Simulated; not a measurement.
# Fe4C4O12, PBE +U: a self-consistent calculation at fixed positions

Program: an electronic-structure code (development build), plane waves with its own PAW datasets. The cell matches entry 9016476 of the Crystallography Open Database, at 1.033 times its volume per atom.

## Input

Lengths are in Å, energies in eV and positions fractional. Keys for the starting density, mixing and convergence are left out.

```yaml
crystal:
  lattice:
    - [4.55134745, 2.62773086, 8.91667803]
    - [-2.27567372, 1.31386543, 4.45833901]
    - [0.0, -2.62772075, 4.45833901]
  atoms:
    - { symbol: Fe, position: [0.0, 0.0, 0.0] }
    - { symbol: Fe, position: [0.5, 0.0, 0.0] }
    - { symbol: Fe, position: [0.25, 0.5, 0.5] }
    - { symbol: Fe, position: [0.75, 0.5, 0.5] }
    - { symbol: C, position: [0.125, 0.25, 0.25] }
    - { symbol: C, position: [0.625, 0.25, 0.25] }
    - { symbol: C, position: [0.375, 0.75, 0.75] }
    - { symbol: C, position: [0.875, 0.75, 0.75] }
    - { symbol: O, position: [0.2644, 0.9712, 0.25] }
    - { symbol: O, position: [0.7644, 0.9712, 0.25] }
    - { symbol: O, position: [0.125, 0.5288, 0.9712] }
    - { symbol: O, position: [0.625, 0.5288, 0.9712] }
    - { symbol: O, position: [0.4856, 0.25, 0.5288] }
    - { symbol: O, position: [0.9856, 0.25, 0.5288] }
    - { symbol: O, position: [0.2356, 0.0288, 0.75] }
    - { symbol: O, position: [0.7356, 0.0288, 0.75] }
    - { symbol: O, position: [0.375, 0.4712, 0.0288] }
    - { symbol: O, position: [0.875, 0.4712, 0.0288] }
    - { symbol: O, position: [0.0144, 0.75, 0.4712] }
    - { symbol: O, position: [0.5144, 0.75, 0.4712] }
kpoints:
  mp_grid: { grid: [3, 5, 5], shift: [0.0, 0.5, 0.5] }
magnetization:
  spin_polarized: true
scf:
  occupations: { method: fermi_dirac }
hamiltonian:
  pseudopotentials: { kind: paw }
  xc: pbe
  hubbard:
    projectors: all-electron-ortho-atomic
    sites: [{ species: Fe, l: d, u_eff: 5.65 }]
basis:
  ecutwfc: 420
```

## Result

- Free energy: -25720.3834 eV per cell, -1286.0192 eV per atom (its zero depends on the PAW datasets)
- Energy extrapolated to zero smearing: -25720.3834 eV per cell
- Valence electrons: 152
- k-points at the start of the run: 38 (the crystal's symmetry wasn't imposed)
- Spin: collinear
- Total spin moment of the cell: about 0.0 μB

Electrons near each atom are the smooth valence density's integral over a sphere (radii in Å: Fe 1.40, C 1.06, O 0.95). The spheres may overlap, only waves up to 11 Å⁻¹ are summed, and the values aren't ionic charges. The spin moments are the program's own, from other spheres that don't overlap.

| Atom | Electrons | Spin moment, μB |
|---|---|---|
| Fe 1 | 16.08 | 3.35 |
| Fe 2 | 16.08 | 3.35 |
| Fe 3 | 16.08 | -3.35 |
| Fe 4 | 16.08 | -3.35 |
| C 5 | 6.20 | 0.00 |
| C 6 | 6.20 | 0.00 |
| C 7 | 6.20 | 0.00 |
| C 8 | 6.20 | 0.00 |
| O 9 | 6.09 | 0.00 |
| O 10 | 6.09 | 0.00 |
| O 11 | 6.10 | 0.00 |
| O 12 | 6.10 | 0.00 |
| O 13 | 6.09 | 0.00 |
| O 14 | 6.09 | 0.00 |
| O 15 | 6.09 | 0.00 |
| O 16 | 6.09 | 0.00 |
| O 17 | 6.10 | 0.00 |
| O 18 | 6.10 | 0.00 |
| O 19 | 6.09 | 0.00 |
| O 20 | 6.09 | 0.00 |

Long-wave Fourier components of the smooth valence density, as its integral over the cell times exp(-iG·r), in electrons:

| h k l | d, Å | Re | Im |
|---|---|---|---|
| 0 0 1 | 3.781 | 0.07 | 0.00 |
| 0 1 0 | 3.781 | -0.07 | 0.00 |
| 2 1 0 | 3.396 | 26.8 | 0.00 |
| 2 0 1 | 3.396 | 26.8 | 0.00 |
| 0 1 1 | 3.396 | 27.1 | 0.00 |
| 4 1 1 | 2.550 | 57.7 | 0.00 |
| 2 2 1 | 2.550 | 58.2 | 0.00 |
| 2 1 2 | 2.550 | 58.2 | 0.00 |
| 2 0 -1 | 2.276 | 24.8 | 0.00 |
| 0 1 -1 | 2.276 | 24.5 | 0.00 |
| 2 -1 0 | 2.276 | 24.8 | 0.00 |
| 4 2 2 | 2.229 | -9.95 | 0.00 |
| 4 2 1 | 2.213 | -0.12 | 0.00 |
| 4 1 2 | 2.213 | 0.12 | 0.00 |

This state isn't known to be the ground state.
